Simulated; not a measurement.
# TmK3O8V2, PBE: a self-consistent calculation at fixed positions

Program: an electronic-structure code (development build), plane waves with its own PAW datasets. The cell is disordered. It was generated, and needn't be a real material.

## Input

Lengths are in Å, energies in eV and positions fractional. Keys for the starting density, mixing and convergence are left out.

```yaml
crystal:
  lattice:
    - [6.296099, 0.395373, 0.483845]
    - [-0.148516, 6.433563, 0.672519]
    - [1.203162, 0.323126, 6.368162]
  atoms:
    - { symbol: Tm, position: [0.94309, 0.273199, 0.699822] }
    - { symbol: K, position: [0.963656, 0.682391, 0.973429] }
    - { symbol: K, position: [0.634224, 0.661671, 0.502946] }
    - { symbol: O, position: [0.723794, 0.016092, 0.589394] }
    - { symbol: O, position: [0.6229, 0.91767, 0.883954] }
    - { symbol: O, position: [0.688201, 0.020568, 0.269355] }
    - { symbol: O, position: [0.274446, 0.07346, 0.49216] }
    - { symbol: O, position: [0.591058, 0.459837, 0.890907] }
    - { symbol: O, position: [0.154881, 0.653362, 0.56211] }
    - { symbol: O, position: [0.169512, 0.685727, 0.280284] }
    - { symbol: O, position: [0.017011, 0.904138, 0.585088] }
    - { symbol: V, position: [0.430208, 0.225855, 0.716062] }
    - { symbol: V, position: [0.504758, 0.330503, 0.252027] }
    - { symbol: K, position: [0.093922, 0.127553, 0.169713] }
kpoints:
  mp_grid: { grid: [3, 3, 3], shift: [0.0, 0.5, 0.5] }
magnetization:
  spin_polarized: false
scf:
  occupations: { method: fermi_dirac }
  lower_state_search: "off"
hamiltonian:
  pseudopotentials: { kind: paw }
  xc: pbe
basis:
  ecutwfc: 420
```

## Result

- Free energy: -27871.3747 eV per cell, -1990.8125 eV per atom (its zero depends on the PAW datasets)
- Energy extrapolated to zero smearing: -27870.9832 eV per cell
- Valence electrons: 124
- k-points at the start of the run: 14
- Spin: not polarised

Electrons near each atom are the smooth valence density's integral over a sphere (radii in Å: Tm 1.40, K 1.40, O 0.95, V 1.40). The spheres may overlap, only waves up to 11 Å⁻¹ are summed, and the values aren't ionic charges.

| Atom | Electrons |
|---|---|
| Tm 1 | 20.78 |
| K 2 | 7.87 |
| K 3 | 7.90 |
| O 4 | 5.35 |
| O 5 | 5.31 |
| O 6 | 5.37 |
| O 7 | 5.41 |
| O 8 | 5.47 |
| O 9 | 5.32 |
| O 10 | 5.32 |
| O 11 | 5.34 |
| V 12 | 11.68 |
| V 13 | 11.57 |
| K 14 | 7.91 |

Long-wave Fourier components of the smooth valence density, as its integral over the cell times exp(-iG·r), in electrons:

| h k l | d, Å | Re | Im |
|---|---|---|---|
| 0 1 0 | 6.399 | 6.43 | -23.1 |
| 0 0 1 | 6.199 | -19.0 | 17.9 |
| 1 0 0 | 6.105 | 4.52 | 7.90 |
| 1 0 1 | 5.052 | -12.5 | 16.1 |
| 0 1 1 | 4.801 | 6.47 | 1.85 |
| 1 1 0 | 4.437 | 3.63 | 8.61 |
| 1 -1 0 | 4.397 | 3.45 | -4.44 |
| 1 1 1 | 4.223 | 10.4 | -4.07 |
| 0 1 -1 | 4.171 | -20.5 | 3.22 |
| 1 0 -1 | 3.877 | 7.34 | -6.75 |
| 1 -1 1 | 3.750 | -8.90 | -12.0 |
| 1 -1 -1 | 3.443 | 11.4 | 1.74 |
| 1 1 -1 | 3.202 | -17.1 | 9.15 |
| 0 2 0 | 3.200 | -19.8 | -7.58 |

This state isn't known to be the ground state.
